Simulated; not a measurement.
# CdCo3Al, a composed functional: a self-consistent calculation at fixed positions

Program: an electronic-structure code (development build), plane waves with its own PAW datasets. The cell is a known structure type with other elements put in, at an estimated volume. It was generated, and needn't be a real material.

## Input

Lengths are in Å, energies in eV and positions fractional. Keys for the starting density, mixing and convergence are left out.

```yaml
crystal:
  lattice:
    - [4.033018, 0.0, 0.0]
    - [0.0, 4.033018, 0.0]
    - [0.0, 0.0, 4.033018]
  atoms:
    - { symbol: Cd, position: [0.0, 0.0, 0.0] }
    - { symbol: Co, position: [0.0, 0.5, 0.5] }
    - { symbol: Co, position: [0.5, 0.0, 0.5] }
    - { symbol: Co, position: [0.5, 0.5, 0.0] }
    - { symbol: Al, position: [0.5, 0.5, 0.5] }
kpoints:
  mp_grid: { grid: [3, 3, 3], shift: [0, 0, 0] }
magnetization:
  spin_polarized: false
scf:
  occupations: { method: fermi_dirac }
hamiltonian:
  pseudopotentials: { kind: paw }
  xc:
    exchange: hjs_pbesol
    correlation: pbesol
    exx: { coeff: 0.311, omega: 0.227 }
basis:
  ecutwfc: 420
```

## Result

The hybrid ran on the mesh above. Its free energy and density were then corrected to a 5×5×5 mesh, by adding the change that a PBEsol run showed between the two meshes.

- Free energy: -24042.2945 eV per cell, -4808.4589 eV per atom (its zero depends on the PAW datasets)
- Valence electrons: 74
- k-points at the start of the run: 4
- Spin: not polarised

Electrons near each atom are the smooth valence density's integral over a sphere (radii in Å: Cd 1.40, Co 1.39, Al 1.40). The spheres may overlap, only waves up to 11 Å⁻¹ are summed, and the values aren't ionic charges.

| Atom | Electrons |
|---|---|
| Cd 1 | 18.71 |
| Co 2 | 16.87 |
| Co 3 | 16.87 |
| Co 4 | 16.87 |
| Al 5 | 4.90 |

Long-wave Fourier components of the smooth valence density, as its integral over the cell times exp(-iG·r), in electrons:

| h k l | d, Å | Re | Im |
|---|---|---|---|
| 0 0 1 | 4.033 | 0.19 | 0.00 |
| 0 1 0 | 4.033 | 0.19 | 0.00 |
| 1 0 0 | 4.033 | 0.19 | 0.00 |
| 0 1 1 | 2.852 | 1.19 | 0.00 |
| 0 1 -1 | 2.852 | 1.19 | 0.00 |
| 1 0 1 | 2.852 | 1.19 | 0.00 |
| 1 0 -1 | 2.852 | 1.19 | 0.00 |
| 1 1 0 | 2.852 | 1.19 | 0.00 |
| 1 -1 0 | 2.852 | 1.19 | 0.00 |
| 1 1 1 | 2.329 | 43.4 | 0.00 |
| 1 1 -1 | 2.329 | 43.4 | 0.00 |
| 1 -1 1 | 2.329 | 43.4 | 0.00 |
| 1 -1 -1 | 2.329 | 43.4 | 0.00 |
| 0 0 2 | 2.017 | 38.3 | 0.00 |

This state isn't known to be the ground state.
